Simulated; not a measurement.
# Ge2Rb6Bi, PBE: a self-consistent calculation at fixed positions

Program: an electronic-structure code (development build), plane waves with its own PAW datasets. The cell is a crystal's, with a point defect. It was generated, and needn't be a real material.

## Input

Lengths are in Å, energies in eV and positions fractional. Keys for the starting density, mixing and convergence are left out.

```yaml
crystal:
  lattice:
    - [6.615084, -0.000966, 0.010627]
    - [-3.308379, 5.652559, 0.091192]
    - [0.018842, 0.19757, 10.740326]
  atoms:
    - { symbol: Ge, position: [0.36997, 0.719015, 0.242193] }
    - { symbol: Ge, position: [0.72318, 0.367967, 0.748209] }
    - { symbol: Rb, position: [0.979501, 0.988739, 0.260397] }
    - { symbol: Rb, position: [0.001345, 0.950587, 0.746388] }
    - { symbol: Rb, position: [0.3581, 0.680069, 0.584247] }
    - { symbol: Rb, position: [0.674909, 0.286519, 0.059221] }
    - { symbol: Rb, position: [0.281548, 0.642326, 0.902537] }
    - { symbol: Rb, position: [0.665856, 0.350093, 0.433267] }
    - { symbol: Bi, position: [0.123053, 0.062025, 0.01308] }
kpoints:
  mp_grid: { grid: [3, 3, 2], shift: [0.0, 0.0, 0.0] }
magnetization:
  spin_polarized: false
scf:
  occupations: { method: cold, width: 0.2116 }
  lower_state_search: "off"
hamiltonian:
  pseudopotentials: { kind: paw }
  xc: pbe
basis:
  ecutwfc: 420
```

## Result

- Free energy: -40586.9623 eV per cell, -4509.6625 eV per atom (its zero depends on the PAW datasets)
- Energy extrapolated to zero smearing: -40586.9466 eV per cell
- Valence electrons: 97
- k-points at the start of the run: 10
- Spin: not polarised

Electrons near each atom are the smooth valence density's integral over a sphere (radii in Å: Ge 1.40, Rb 1.40, Bi 1.40). The spheres may overlap, only waves up to 11 Å⁻¹ are summed, and the values aren't ionic charges.

| Atom | Electrons |
|---|---|
| Ge 1 | 12.50 |
| Ge 2 | 12.58 |
| Rb 3 | 7.54 |
| Rb 4 | 7.51 |
| Rb 5 | 7.46 |
| Rb 6 | 7.49 |
| Rb 7 | 7.48 |
| Rb 8 | 7.46 |
| Bi 9 | 12.96 |

Long-wave Fourier components of the smooth valence density, as its integral over the cell times exp(-iG·r), in electrons:

| h k l | d, Å | Re | Im |
|---|---|---|---|
| 0 0 1 | 10.735 | 13.9 | 1.45 |
| 1 -1 0 | 5.710 | -5.55 | -5.44 |
| 1 0 0 | 5.708 | -0.33 | -4.60 |
| 0 1 0 | 5.649 | 1.16 | 0.17 |
| 0 0 2 | 5.368 | -11.1 | -2.02 |
| 1 0 1 | 5.084 | 0.14 | -4.23 |
| 0 1 1 | 5.074 | 20.2 | -14.6 |
| 1 -1 -1 | 5.073 | -4.86 | -0.70 |
| 1 -1 1 | 5.010 | 18.7 | -5.74 |
| 1 0 -1 | 4.997 | 20.2 | -14.6 |
| 0 1 -1 | 4.928 | 2.62 | 2.79 |
| 0 1 2 | 3.962 | 2.94 | -14.9 |
| 1 0 2 | 3.951 | -0.66 | -5.91 |
| 1 -1 -2 | 3.940 | 3.38 | -4.30 |

This state isn't known to be the ground state.
